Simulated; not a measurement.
# Pb3Sr, PBE: a self-consistent calculation at fixed positions

Program: an electronic-structure code (development build), plane waves with its own PAW datasets. The cell is strained, with displaced atoms. It was generated, and needn't be a real material.

## Input

Lengths are in Å, energies in eV and positions fractional. Keys for the starting density, mixing and convergence are left out.

```yaml
crystal:
  lattice:
    - [4.782286, -0.029733, -0.025831]
    - [-0.029733, 4.758294, 0.058344]
    - [-0.026196, 0.059168, 4.877273]
  atoms:
    - { symbol: Pb, position: [0.493197, 0.477648, 0.992064] }
    - { symbol: Pb, position: [0.006654, 0.516589, 0.498064] }
    - { symbol: Pb, position: [0.50366, 0.995297, 0.490572] }
    - { symbol: Sr, position: [0.994201, 0.011508, 0.013397] }
kpoints:
  mp_grid: { grid: [4, 4, 4], shift: [0.0, 0.5, 0.0] }
magnetization:
  spin_polarized: false
scf:
  occupations: { method: fermi_dirac }
  lower_state_search: "off"
hamiltonian:
  pseudopotentials: { kind: paw }
  xc: pbe
basis:
  ecutwfc: 420
```

## Result

- Free energy: -39264.4359 eV per cell, -9816.1090 eV per atom (its zero depends on the PAW datasets)
- Energy extrapolated to zero smearing: -39264.4127 eV per cell
- Valence electrons: 52
- k-points at the start of the run: 32
- Spin: not polarised

Electrons near each atom are the smooth valence density's integral over a sphere (radii in Å: Pb 1.40, Sr 1.40). The spheres may overlap, only waves up to 11 Å⁻¹ are summed, and the values aren't ionic charges.

| Atom | Electrons |
|---|---|
| Pb 1 | 12.09 |
| Pb 2 | 12.08 |
| Pb 3 | 12.09 |
| Sr 4 | 8.16 |

Long-wave Fourier components of the smooth valence density, as its integral over the cell times exp(-iG·r), in electrons:

| h k l | d, Å | Re | Im |
|---|---|---|---|
| 0 0 1 | 4.876 | -3.67 | -0.83 |
| 1 0 0 | 4.782 | -3.64 | -0.40 |
| 0 1 0 | 4.757 | -3.49 | -0.57 |
| 0 1 1 | 3.447 | -3.12 | -4.00 |
| 1 0 -1 | 3.432 | -3.26 | 0.47 |
| 1 0 1 | 3.396 | -3.16 | -0.48 |
| 1 -1 0 | 3.393 | -3.23 | -0.33 |
| 0 1 -1 | 3.364 | -3.20 | -1.41 |
| 1 1 0 | 3.352 | -3.23 | 2.49 |
| 1 -1 -1 | 2.818 | 25.0 | -0.64 |
| 1 1 1 | 2.775 | 24.4 | 0.62 |
| 1 -1 1 | 2.753 | 24.4 | 0.33 |
| 1 1 -1 | 2.750 | 24.2 | -0.32 |
| 0 0 2 | 2.438 | 20.7 | 0.84 |

This state isn't known to be the ground state.
